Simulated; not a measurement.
# GaYO4Li2, PBE: a self-consistent calculation at fixed positions

Program: an electronic-structure code (development build), plane waves with its own PAW datasets. The cell is a known structure type with other elements put in, at an estimated volume. It was generated, and needn't be a real material.

## Input

Lengths are in Å, energies in eV and positions fractional. Keys for the starting density, mixing and convergence are left out.

```yaml
crystal:
  lattice:
    - [-2.593708, 2.593708, 3.333226]
    - [2.593708, -2.593708, 3.333226]
    - [2.593708, 2.593708, -3.333226]
  atoms:
    - { symbol: Ga, position: [0.0, 0.0, 0.0] }
    - { symbol: "Y", position: [0.5, 0.5, 0.0] }
    - { symbol: O, position: [0.331, 0.331, 0.378] }
    - { symbol: O, position: [0.669, 0.047, 0.0] }
    - { symbol: O, position: [0.953, 0.953, 0.622] }
    - { symbol: O, position: [0.047, 0.669, 0.0] }
    - { symbol: Li, position: [0.75, 0.25, 0.5] }
    - { symbol: Li, position: [0.25, 0.75, 0.5] }
kpoints:
  mp_grid: { grid: [5, 5, 5], shift: [0.0, 0.0, 0.0] }
magnetization:
  spin_polarized: false
scf:
  occupations: { method: fermi_dirac }
  lower_state_search: "off"
hamiltonian:
  pseudopotentials: { kind: paw }
  xc: pbe
basis:
  ecutwfc: 420
```

## Result

- Free energy: -10317.6599 eV per cell, -1289.7075 eV per atom (its zero depends on the PAW datasets)
- Energy extrapolated to zero smearing: -10317.6599 eV per cell
- Valence electrons: 54
- k-points at the start of the run: 18
- Spin: not polarised

Electrons near each atom are the smooth valence density's integral over a sphere (radii in Å: Ga 1.40, Y 1.40, O 0.95, Li 1.40). The spheres may overlap, only waves up to 11 Å⁻¹ are summed, and the values aren't ionic charges.

| Atom | Electrons |
|---|---|
| Ga 1 | 15.50 |
| Y 2 | 8.68 |
| O 3 | 5.81 |
| O 4 | 5.81 |
| O 5 | 5.81 |
| O 6 | 5.81 |
| Li 7 | 3.51 |
| Li 8 | 3.51 |

Long-wave Fourier components of the smooth valence density, as its integral over the cell times exp(-iG·r), in electrons:

| h k l | d, Å | Re | Im |
|---|---|---|---|
| 0 1 0 | 4.094 | 8.39 | 0.00 |
| 0 1 -1 | 4.094 | 8.39 | 0.00 |
| 1 0 0 | 4.094 | 8.39 | 0.00 |
| 1 0 -1 | 4.094 | 8.39 | 0.00 |
| 0 0 1 | 3.668 | 14.9 | 0.00 |
| 1 -1 0 | 3.668 | 14.9 | 0.00 |
| 1 1 -1 | 3.333 | 7.07 | 0.00 |
| 1 -1 1 | 2.594 | 4.30 | 0.00 |
| 1 -1 -1 | 2.594 | 4.30 | 0.00 |
| 0 2 -1 | 2.467 | 15.2 | -13.2 |
| 1 1 0 | 2.467 | 15.2 | 13.2 |
| 1 1 -2 | 2.467 | 15.2 | 13.2 |
| 2 0 -1 | 2.467 | 15.2 | -13.2 |
| 0 1 1 | 2.191 | 1.73 | 6.86 |

This state isn't known to be the ground state.
